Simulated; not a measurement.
# N4B4, PBE: a self-consistent calculation at fixed positions

Program: an electronic-structure code (development build), plane waves with its own PAW datasets. The cell is a known structure type with other elements put in, at an estimated volume. It was generated, and needn't be a real material.

## Input

Lengths are in Å, energies in eV and positions fractional. Keys for the starting density, mixing and convergence are left out.

```yaml
crystal:
  lattice:
    - [3.611261, 0.0, 0.0]
    - [0.0, 4.795806, 0.0]
    - [0.0, 0.0, 2.777963]
  atoms:
    - { symbol: "N", position: [0.125, 0.18, 0.25] }
    - { symbol: "N", position: [0.875, 0.82, 0.75] }
    - { symbol: "N", position: [0.625, 0.32, 0.75] }
    - { symbol: "N", position: [0.375, 0.68, 0.25] }
    - { symbol: B, position: [0.64, 0.037, 0.25] }
    - { symbol: B, position: [0.36, 0.963, 0.75] }
    - { symbol: B, position: [0.14, 0.463, 0.75] }
    - { symbol: B, position: [0.86, 0.537, 0.25] }
kpoints:
  mp_grid: { grid: [5, 4, 6], shift: [0.0, 0.5, 0.0] }
magnetization:
  spin_polarized: false
scf:
  occupations: { method: fermi_dirac }
  lower_state_search: "off"
hamiltonian:
  pseudopotentials: { kind: paw }
  xc: pbe
basis:
  ecutwfc: 420
```

## Result

- Free energy: -2144.2953 eV per cell, -268.0369 eV per atom (its zero depends on the PAW datasets)
- Energy extrapolated to zero smearing: -2144.2832 eV per cell
- Valence electrons: 32
- k-points at the start of the run: 24
- Spin: not polarised

Electrons near each atom are the smooth valence density's integral over a sphere (radii in Å: N 1.02, B 1.15). The spheres may overlap, only waves up to 11 Å⁻¹ are summed, and the values aren't ionic charges.

| Atom | Electrons |
|---|---|
| N 1 | 4.88 |
| N 2 | 4.88 |
| N 3 | 4.88 |
| N 4 | 4.88 |
| B 5 | 3.21 |
| B 6 | 3.21 |
| B 7 | 3.21 |
| B 8 | 3.21 |

Long-wave Fourier components of the smooth valence density, as its integral over the cell times exp(-iG·r), in electrons:

| h k l | d, Å | Re | Im |
|---|---|---|---|
| 1 1 0 | 2.885 | 0.95 | 0.00 |
| 1 -1 0 | 2.885 | 0.95 | 0.00 |
| 0 2 0 | 2.398 | -3.87 | 0.00 |
| 1 0 1 | 2.202 | -4.88 | 0.00 |
| 1 0 -1 | 2.202 | 4.88 | 0.00 |
| 1 1 1 | 2.001 | -5.07 | 0.00 |
| 1 1 -1 | 2.001 | 5.07 | 0.00 |
| 1 -1 1 | 2.001 | 5.07 | 0.00 |
| 1 -1 -1 | 2.001 | -5.07 | 0.00 |
| 1 2 0 | 1.998 | -3.84 | 0.00 |
| 1 -2 0 | 1.998 | 3.84 | 0.00 |
| 0 2 1 | 1.815 | -5.79 | 0.00 |
| 0 2 -1 | 1.815 | 5.79 | 0.00 |
| 2 0 0 | 1.806 | 0.09 | 0.00 |

This state isn't known to be the ground state.
